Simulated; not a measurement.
# KF, PBE with spin-orbit coupling: a self-consistent calculation at fixed positions

Program: an electronic-structure code (development build), plane waves with its own PAW datasets. The cell is a known structure type with other elements put in, at an estimated volume, with no exact symmetry. It was generated, and needn't be a real material.

## Input

Lengths are in Å, energies in eV and positions fractional. Keys for the starting density, mixing and convergence are left out.

```yaml
crystal:
  lattice:
    - [0.01003096, 2.63114205, 2.72740863]
    - [2.71409136, -0.01030142, 2.74774101]
    - [2.72583359, 2.66321666, -0.02204365]
  atoms:
    - { symbol: K, position: [0.998738, 0.015478, 0.966133] }
    - { symbol: F, position: [0.507475, 0.475761, 0.536141] }
kpoints:
  mp_grid: { grid: [6, 6, 6], shift: [0.5, 0.5, 0.5] }
magnetization:
  noncollinear: true
  spin_orbit: true
scf:
  occupations: { method: fermi_dirac, width: 0.0257 }
hamiltonian:
  pseudopotentials: { kind: paw_fr }
  xc: pbe
basis:
  ecutwfc: 420
```

## Result

- Free energy: -2348.7741 eV per cell, -1174.3871 eV per atom (its zero depends on the PAW datasets)
- Energy extrapolated to zero smearing: -2348.7741 eV per cell
- Valence electrons: 16
- k-points at the start of the run: 108
- Spin: spinor wavefunctions, with every site's spin moment under 0.01 μB

Electrons near each atom are the smooth valence density's integral over a sphere (radii in Å: K 1.40, F 0.96). The spheres may overlap, only waves up to 11 Å⁻¹ are summed, and the values aren't ionic charges.

| Atom | Electrons |
|---|---|
| K 1 | 7.88 |
| F 2 | 6.69 |

Long-wave Fourier components of the smooth valence density, as its integral over the cell times exp(-iG·r), in electrons:

| h k l | d, Å | Re | Im |
|---|---|---|---|
| 0 0 1 | 3.148 | -0.41 | 2.40 |
| 0 1 0 | 3.130 | -0.41 | -1.37 |
| 1 1 1 | 3.114 | -0.45 | 1.33 |
| 1 0 0 | 3.098 | -0.46 | 0.30 |
| 1 1 0 | 2.748 | 9.94 | 0.15 |
| 0 1 1 | 2.715 | 9.83 | 0.13 |
| 1 0 1 | 2.652 | 9.38 | -0.43 |
| 1 0 -1 | 1.932 | 6.43 | 0.13 |
| 1 2 1 | 1.931 | 6.54 | 0.19 |
| 0 1 -1 | 1.923 | 6.11 | 0.58 |
| 1 1 2 | 1.905 | 6.03 | -0.41 |
| 2 1 1 | 1.894 | 6.27 | -0.29 |
| 1 -1 0 | 1.889 | 6.23 | -0.47 |
| 1 1 -1 | 1.659 | -1.10 | -1.57 |

This state isn't known to be the ground state.
